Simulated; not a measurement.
# O, r2SCAN: a self-consistent calculation at fixed positions

Program: an electronic-structure code (development build), plane waves with its own PAW datasets. The system is an isolated atom, molecule or cluster in a periodic box.

## Input

Lengths are in Å, energies in eV and positions fractional. Keys for the starting density, mixing and convergence are left out.

```yaml
crystal:
  lattice:
    - [10.965323, 0.0, 0.0]
    - [0.0, 8.488836, 0.0]
    - [0.0, 0.0, 10.591939]
  atoms:
    - { symbol: O, position: [0.369365, 0.78809, 0.423691] }
kpoints:
  mp_grid: { grid: [1, 1, 1], shift: [0.0, 0.0, 0.0] }
magnetization:
  spin_polarized: false
scf:
  occupations: { method: fermi_dirac, width: 0.0346 }
  lower_state_search: "off"
hamiltonian:
  pseudopotentials: { kind: paw }
  xc: r2scan
basis:
  ecutwfc: 500
```

## Result

- Free energy: -560.3944 eV per cell, -560.3944 eV per atom (its zero depends on the PAW datasets)
- Energy extrapolated to zero smearing: -560.3283 eV per cell
- Valence electrons: 6
- k-points at the start of the run: 1
- Spin: not polarised

Electrons near each atom are the smooth valence density's integral over a sphere (radii in Å: O 0.95). The spheres may overlap, only waves up to 11 Å⁻¹ are summed, and the values aren't ionic charges.

| Atom | Electrons |
|---|---|
| O 1 | 5.02 |

Long-wave Fourier components of the smooth valence density, as its integral over the cell times exp(-iG·r), in electrons:

| h k l | d, Å | Re | Im |
|---|---|---|---|
| 1 0 0 | 10.965 | -3.97 | -4.26 |
| 0 0 1 | 10.592 | -5.16 | -2.68 |
| 0 1 0 | 8.489 | 1.36 | 5.55 |
| 1 0 1 | 7.618 | 1.51 | 5.44 |
| 1 0 -1 | 7.618 | 5.32 | 1.89 |
| 1 1 0 | 6.713 | 3.05 | -4.64 |
| 1 -1 0 | 6.713 | -4.85 | 2.72 |
| 0 1 1 | 6.624 | 1.32 | -5.38 |
| 0 1 -1 | 6.624 | -3.65 | -4.17 |
| 1 1 1 | 5.670 | -4.70 | 2.63 |
| 1 1 -1 | 5.670 | -0.55 | 5.36 |
| 1 -1 1 | 5.670 | 5.39 | -0.17 |
| 1 -1 -1 | 5.670 | 2.96 | -4.51 |
| 2 0 0 | 5.483 | -0.38 | 5.34 |

This state isn't known to be the ground state.
